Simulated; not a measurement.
# C2O6Cu4, PBE +U: a self-consistent calculation at fixed positions

Program: an electronic-structure code (development build), plane waves with its own PAW datasets. The cell is a known structure type with other elements put in, at an estimated volume. It was generated, and needn't be a real material.

## Input

Lengths are in Å, energies in eV and positions fractional. Keys for the starting density, mixing and convergence are left out.

```yaml
crystal:
  lattice:
    - [2.26776684, 3.92788558, 0.0]
    - [-2.26776684, 3.92788558, 0.0]
    - [0.0, 0.0, 5.2159449]
  atoms:
    - { symbol: C, position: [0.0, 0.0, 0.25] }
    - { symbol: C, position: [0.0, 0.0, 0.75] }
    - { symbol: O, position: [0.2911, 0.7089, 0.25] }
    - { symbol: O, position: [0.2911, 0.0, 0.75] }
    - { symbol: O, position: [0.0, 0.2911, 0.25] }
    - { symbol: O, position: [0.7089, 0.2911, 0.75] }
    - { symbol: O, position: [0.7089, 0.0, 0.25] }
    - { symbol: O, position: [0.0, 0.7089, 0.75] }
    - { symbol: Cu, position: [0.3333, 0.3334, 0.0] }
    - { symbol: Cu, position: [0.6666, 0.6667, 0.5] }
    - { symbol: Cu, position: [0.6667, 0.6666, 0.0] }
    - { symbol: Cu, position: [0.3334, 0.3333, 0.5] }
kpoints:
  mp_grid: { grid: [5, 5, 4], shift: [0.0, 0.0, 0.0] }
magnetization:
  spin_polarized: true
scf:
  occupations: { method: fermi_dirac, width: 0.0157 }
hamiltonian:
  pseudopotentials: { kind: paw }
  xc: pbe
  hubbard:
    projectors: atomic
    sites:
      - { species: Cu, l: d, u_eff: 5.72 }
      - { species: O, l: p, u_eff: 1.39 }
basis:
  ecutwfc: 420
```

## Result

- Free energy: -30392.7295 eV per cell, -2532.7275 eV per atom (its zero depends on the PAW datasets)
- Energy extrapolated to zero smearing: -30392.7295 eV per cell
- Valence electrons: 120
- k-points at the start of the run: 33
- Spin: collinear, with every site's spin moment under 0.01 μB

Electrons near each atom are the smooth valence density's integral over a sphere (radii in Å: C 1.06, O 0.95, Cu 1.40). The spheres may overlap, only waves up to 11 Å⁻¹ are summed, and the values aren't ionic charges.

| Atom | Electrons |
|---|---|
| C 1 | 5.64 |
| C 2 | 5.64 |
| O 3 | 6.03 |
| O 4 | 6.03 |
| O 5 | 6.03 |
| O 6 | 6.03 |
| O 7 | 6.03 |
| O 8 | 6.03 |
| Cu 9 | 19.12 |
| Cu 10 | 19.12 |
| Cu 11 | 19.12 |
| Cu 12 | 19.12 |

Long-wave Fourier components of the smooth valence density, as its integral over the cell times exp(-iG·r), in electrons:

| h k l | d, Å | Re | Im |
|---|---|---|---|
| 0 1 0 | 3.928 | -22.2 | 0.00 |
| 1 0 0 | 3.928 | -22.2 | 0.00 |
| 1 1 0 | 3.928 | -22.2 | 0.00 |
| 0 0 2 | 2.608 | 27.3 | 0.00 |
| 1 -1 0 | 2.268 | 43.5 | 0.00 |
| 1 2 0 | 2.268 | 43.5 | 0.00 |
| 2 1 0 | 2.268 | 43.5 | 0.00 |
| 0 1 2 | 2.173 | -30.4 | 0.00 |
| 0 1 -2 | 2.173 | -30.4 | 0.00 |
| 1 0 2 | 2.173 | -30.4 | 0.00 |
| 1 0 -2 | 2.173 | -30.4 | 0.00 |
| 1 1 2 | 2.173 | -30.4 | 0.00 |
| 1 1 -2 | 2.173 | -30.4 | 0.00 |
| 1 -1 1 | 2.080 | 15.5 | 0.00 |

This state isn't known to be the ground state.
